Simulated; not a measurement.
# PbO7Yb3MnHg2, r2SCAN: a self-consistent calculation at fixed positions

Program: an electronic-structure code (development build), plane waves with its own PAW datasets. The cell is a stack of two films. It was generated, and needn't be a real material.

## Input

Lengths are in Å, energies in eV and positions fractional. Keys for the starting density, mixing and convergence are left out.

```yaml
crystal:
  lattice:
    - [4.93508, -0.05228, -0.031927]
    - [0.049471, -4.674138, -0.107993]
    - [-0.062441, 0.223199, 9.842755]
  atoms:
    - { symbol: Pb, position: [0.700796, 0.024872, 0.141442] }
    - { symbol: O, position: [0.234948, 0.524553, 0.370492] }
    - { symbol: Yb, position: [0.291111, 0.041394, 0.370759] }
    - { symbol: Yb, position: [0.811117, 0.484561, 0.396907] }
    - { symbol: Yb, position: [0.25293, 0.555778, 0.101953] }
    - { symbol: Mn, position: [0.783328, 0.143678, 0.593306] }
    - { symbol: Hg, position: [0.693449, 0.651246, 0.9274] }
    - { symbol: Hg, position: [0.22754, 0.617203, 0.780575] }
    - { symbol: O, position: [0.079744, 0.407097, 0.643567] }
    - { symbol: O, position: [0.54613, 0.419412, 0.780193] }
    - { symbol: O, position: [0.04243, 0.410181, 0.90733] }
    - { symbol: O, position: [0.43761, 0.904254, 0.917906] }
    - { symbol: O, position: [0.372774, 0.936676, 0.61585] }
    - { symbol: O, position: [0.90974, 0.911488, 0.772735] }
kpoints:
  mp_grid: { grid: [4, 4, 2], shift: [0.0, 0.5, 0.0] }
magnetization:
  spin_polarized: false
scf:
  occupations: { method: fermi_dirac }
  lower_state_search: standard
hamiltonian:
  pseudopotentials: { kind: paw }
  xc: r2scan
basis:
  ecutwfc: 500
```

## Result

- Free energy: -88860.1213 eV per cell, -6347.1515 eV per atom (its zero depends on the PAW datasets)
- Energy extrapolated to zero smearing: -88859.8564 eV per cell
- Valence electrons: 183
- k-points at the start of the run: 16
- Spin: not polarised

Electrons near each atom are the smooth valence density's integral over a sphere (radii in Å: Pb 1.40, O 0.95, Yb 1.40, Mn 1.40, Hg 1.40). The spheres may overlap, only waves up to 11 Å⁻¹ are summed, and the values aren't ionic charges.

| Atom | Electrons |
|---|---|
| Pb 1 | 12.19 |
| O 2 | 5.68 |
| Yb 3 | 22.06 |
| Yb 4 | 22.16 |
| Yb 5 | 22.06 |
| Mn 6 | 14.20 |
| Hg 7 | 19.83 |
| Hg 8 | 19.96 |
| O 9 | 5.73 |
| O 10 | 5.83 |
| O 11 | 5.77 |
| O 12 | 5.86 |
| O 13 | 5.42 |
| O 14 | 5.54 |

Long-wave Fourier components of the smooth valence density, as its integral over the cell times exp(-iG·r), in electrons:

| h k l | d, Å | Re | Im |
|---|---|---|---|
| 0 0 1 | 9.834 | 1.11 | 2.69 |
| 1 0 0 | 4.934 | -0.90 | -10.1 |
| 0 0 2 | 4.917 | 1.55 | 25.0 |
| 0 1 0 | 4.670 | -27.2 | 12.3 |
| 1 0 -1 | 4.432 | -5.29 | -8.59 |
| 1 0 1 | 4.389 | -18.7 | -1.32 |
| 0 1 -1 | 4.295 | -8.90 | 36.8 |
| 0 1 1 | 4.146 | -30.4 | 23.7 |
| 1 0 -2 | 3.504 | -0.60 | 19.4 |
| 0 1 -2 | 3.466 | 7.62 | 12.3 |
| 1 0 2 | 3.462 | -4.76 | 17.7 |
| 1 1 0 | 3.427 | -5.44 | -2.68 |
| 1 -1 0 | 3.357 | -29.3 | 12.8 |
| 0 1 2 | 3.312 | -13.3 | -16.4 |

This state isn't known to be the ground state.
